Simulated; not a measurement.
# AgCl, Hartree-Fock: a self-consistent calculation at fixed positions

Program: an electronic-structure code (development build), plane waves with its own PAW datasets. The cell is a known structure type with other elements put in, at an estimated volume. It was generated, and needn't be a real material.

## Input

Lengths are in Å, energies in eV and positions fractional. Keys for the starting density, mixing and convergence are left out.

```yaml
crystal:
  lattice:
    - [0.0, 2.862025, 2.862025]
    - [2.862025, 0.0, 2.862025]
    - [2.862025, 2.862025, 0.0]
  atoms:
    - { symbol: Ag, position: [0.0, 0.0, 0.0] }
    - { symbol: Cl, position: [0.25, 0.25, 0.25] }
kpoints:
  mp_grid: { grid: [3, 3, 3], shift: [0, 0, 0] }
magnetization:
  spin_polarized: false
scf:
  occupations: { method: fermi_dirac }
hamiltonian:
  pseudopotentials: { kind: paw }
  xc: hf
basis:
  ecutwfc: 420
```

## Result

The hybrid ran on the mesh above. Its free energy and density were then corrected to a 5×5×5 mesh, by adding the change that a PBE run showed between the two meshes.

- Free energy: -8599.8539 eV per cell, -4299.9270 eV per atom (its zero depends on the PAW datasets)
- Valence electrons: 26
- k-points at the start of the run: 4
- Spin: not polarised

Electrons near each atom are the smooth valence density's integral over a sphere (radii in Å: Ag 1.40, Cl 1.28). The spheres may overlap, only waves up to 11 Å⁻¹ are summed, and the values aren't ionic charges.

| Atom | Electrons |
|---|---|
| Ag 1 | 18.12 |
| Cl 2 | 6.41 |

Long-wave Fourier components of the smooth valence density, as its integral over the cell times exp(-iG·r), in electrons:

| h k l | d, Å | Re | Im |
|---|---|---|---|
| 0 0 1 | 3.305 | 13.6 | -4.03 |
| 0 1 0 | 3.305 | 13.6 | -4.03 |
| 1 0 0 | 3.305 | 13.6 | -4.03 |
| 1 1 1 | 3.305 | 13.6 | 4.03 |
| 0 1 1 | 2.862 | 9.06 | 0.00 |
| 1 0 1 | 2.862 | 9.06 | 0.00 |
| 1 1 0 | 2.862 | 9.06 | 0.00 |
| 0 1 -1 | 2.024 | 10.1 | 0.00 |
| 1 0 -1 | 2.024 | 10.1 | 0.00 |
| 1 1 2 | 2.024 | 10.1 | 0.00 |
| 1 -1 0 | 2.024 | 10.1 | 0.00 |
| 1 2 1 | 2.024 | 10.1 | 0.00 |
| 2 1 1 | 2.024 | 10.1 | 0.00 |
| 0 1 2 | 1.726 | 6.77 | 0.69 |

This state isn't known to be the ground state.
